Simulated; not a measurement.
# Li2GeTeO6, a composed functional: a self-consistent calculation at fixed positions

Program: an electronic-structure code (development build), plane waves with its own PAW datasets. The cell is strained, with displaced atoms. It was generated, and needn't be a real material.

## Input

Lengths are in Å, energies in eV and positions fractional. Keys for the starting density, mixing and convergence are left out.

```yaml
crystal:
  lattice:
    - [2.59821, 4.422551, 0.053992]
    - [-2.432145, 4.326674, -0.080066]
    - [0.072863, -2.930806, 4.792104]
  atoms:
    - { symbol: Li, position: [0.303547, 0.294555, 0.908952] }
    - { symbol: Li, position: [0.033499, 0.030466, 0.099943] }
    - { symbol: Ge, position: [0.513467, 0.499456, 0.518995] }
    - { symbol: Te, position: [0.821618, 0.830601, 0.480745] }
    - { symbol: O, position: [0.860885, 0.624347, 0.728237] }
    - { symbol: O, position: [0.237313, 0.876259, 0.719448] }
    - { symbol: O, position: [0.614892, 0.246318, 0.727882] }
    - { symbol: O, position: [0.10711, 0.454308, 0.281117] }
    - { symbol: O, position: [0.725093, 0.104494, 0.273529] }
    - { symbol: O, position: [0.466763, 0.719557, 0.277662] }
kpoints:
  mp_grid: { grid: [4, 5, 4], shift: [0.5, 0.0, 0.0] }
magnetization:
  spin_polarized: false
scf:
  occupations: { method: fermi_dirac }
  lower_state_search: "off"
hamiltonian:
  pseudopotentials: { kind: paw }
  xc: { exchange: b88, correlation: pbe }
basis:
  ecutwfc: 420
```

## Result

- Free energy: -15128.5233 eV per cell, -1512.8523 eV per atom (its zero depends on the PAW datasets)
- Energy extrapolated to zero smearing: -15128.5233 eV per cell
- Valence electrons: 72
- k-points at the start of the run: 40
- Spin: not polarised

Electrons near each atom are the smooth valence density's integral over a sphere (radii in Å: Li 1.40, Ge 1.40, Te 1.40, O 0.95). The spheres may overlap, only waves up to 11 Å⁻¹ are summed, and the values aren't ionic charges.

| Atom | Electrons |
|---|---|
| Li 1 | 3.01 |
| Li 2 | 3.10 |
| Ge 3 | 14.49 |
| Te 4 | 15.34 |
| O 5 | 5.76 |
| O 6 | 5.76 |
| O 7 | 5.81 |
| O 8 | 5.80 |
| O 9 | 5.79 |
| O 10 | 5.79 |

Long-wave Fourier components of the smooth valence density, as its integral over the cell times exp(-iG·r), in electrons:

| h k l | d, Å | Re | Im |
|---|---|---|---|
| 0 0 1 | 4.778 | -25.1 | -0.13 |
| 1 0 0 | 4.284 | -6.60 | 11.9 |
| 1 1 -1 | 4.191 | -6.18 | -10.4 |
| 0 1 0 | 4.051 | -5.61 | 9.85 |
| 0 1 -1 | 3.760 | 6.36 | -10.3 |
| 1 1 0 | 3.720 | 6.24 | 9.91 |
| 1 0 -1 | 3.696 | 6.54 | -10.5 |
| 1 0 1 | 2.847 | 6.82 | -11.8 |
| 1 1 -2 | 2.782 | 6.59 | 12.1 |
| 0 1 1 | 2.684 | 6.39 | -10.6 |
| 2 1 -1 | 2.564 | 7.57 | 0.34 |
| 1 -1 0 | 2.511 | 9.59 | -0.39 |
| 1 2 -1 | 2.480 | 8.17 | 1.32 |
| 0 1 -2 | 2.439 | -3.20 | 4.16 |

This state isn't known to be the ground state.
